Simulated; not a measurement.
# O7FK4As4, PBE: a self-consistent calculation at fixed positions

Program: an electronic-structure code (development build), plane waves with its own PAW datasets. The cell is a crystal's, with a point defect. It was generated, and needn't be a real material.

## Input

Lengths are in Å, energies in eV and positions fractional. Keys for the starting density, mixing and convergence are left out.

```yaml
crystal:
  lattice:
    - [7.423837, -0.026611, -0.034325]
    - [-0.027836, 7.714159, -0.006105]
    - [-0.025881, -0.004401, 5.637004]
  atoms:
    - { symbol: O, position: [0.267659, 0.055405, 0.253217] }
    - { symbol: O, position: [0.717149, 0.942813, 0.74455] }
    - { symbol: F, position: [0.274549, 0.444027, 0.750903] }
    - { symbol: O, position: [0.705116, 0.557749, 0.254917] }
    - { symbol: K, position: [0.372921, 0.401476, 0.2609] }
    - { symbol: K, position: [0.630826, 0.59169, 0.740329] }
    - { symbol: K, position: [0.360808, 0.086517, 0.749526] }
    - { symbol: K, position: [0.637432, 0.90439, 0.260031] }
    - { symbol: O, position: [0.272548, 0.743845, 0.980178] }
    - { symbol: O, position: [0.745221, 0.253595, 0.51618] }
    - { symbol: O, position: [0.740152, 0.249138, 0.998831] }
    - { symbol: O, position: [0.251691, 0.754063, 0.49793] }
    - { symbol: As, position: [0.135719, 0.865874, 0.253258] }
    - { symbol: As, position: [0.863738, 0.126552, 0.75852] }
    - { symbol: As, position: [0.15121, 0.627903, 0.770665] }
    - { symbol: As, position: [0.850613, 0.372981, 0.251848] }
kpoints:
  mp_grid: { grid: [3, 3, 3], shift: [0.0, 0.0, 0.5] }
magnetization:
  spin_polarized: false
scf:
  occupations: { method: fermi_dirac }
  lower_state_search: "off"
hamiltonian:
  pseudopotentials: { kind: paw }
  xc: pbe
basis:
  ecutwfc: 420
```

## Result

- Free energy: -30358.6344 eV per cell, -1897.4146 eV per atom (its zero depends on the PAW datasets)
- Energy extrapolated to zero smearing: -30358.5341 eV per cell
- Valence electrons: 145
- k-points at the start of the run: 14
- Spin: not polarised

Electrons near each atom are the smooth valence density's integral over a sphere (radii in Å: O 0.95, F 0.96, K 1.40, As 1.40). The spheres may overlap, only waves up to 11 Å⁻¹ are summed, and the values aren't ionic charges.

| Atom | Electrons |
|---|---|
| O 1 | 5.66 |
| O 2 | 5.65 |
| F 3 | 6.81 |
| O 4 | 5.65 |
| K 5 | 7.82 |
| K 6 | 7.82 |
| K 7 | 7.82 |
| K 8 | 7.83 |
| O 9 | 5.74 |
| O 10 | 5.67 |
| O 11 | 5.68 |
| O 12 | 5.69 |
| As 13 | 14.72 |
| As 14 | 14.72 |
| As 15 | 15.31 |
| As 16 | 14.66 |

Long-wave Fourier components of the smooth valence density, as its integral over the cell times exp(-iG·r), in electrons:

| h k l | d, Å | Re | Im |
|---|---|---|---|
| 0 1 0 | 7.714 | -1.05 | 0.49 |
| 1 0 0 | 7.423 | 7.23 | -0.94 |
| 0 0 1 | 5.637 | 0.08 | 1.87 |
| 1 -1 0 | 5.368 | -29.2 | 1.24 |
| 1 1 0 | 5.330 | 33.3 | 0.15 |
| 0 1 -1 | 4.555 | -1.16 | 0.50 |
| 0 1 1 | 4.548 | -0.33 | -0.04 |
| 1 0 -1 | 4.509 | -1.25 | -0.98 |
| 1 0 1 | 4.470 | 3.70 | -1.29 |
| 1 -1 -1 | 3.898 | 28.6 | 3.29 |
| 1 1 -1 | 3.888 | 28.3 | 1.32 |
| 1 -1 1 | 3.877 | -32.7 | 0.22 |
| 1 1 1 | 3.858 | -26.4 | 1.82 |
| 0 2 0 | 3.857 | 3.29 | 0.92 |

This state isn't known to be the ground state.
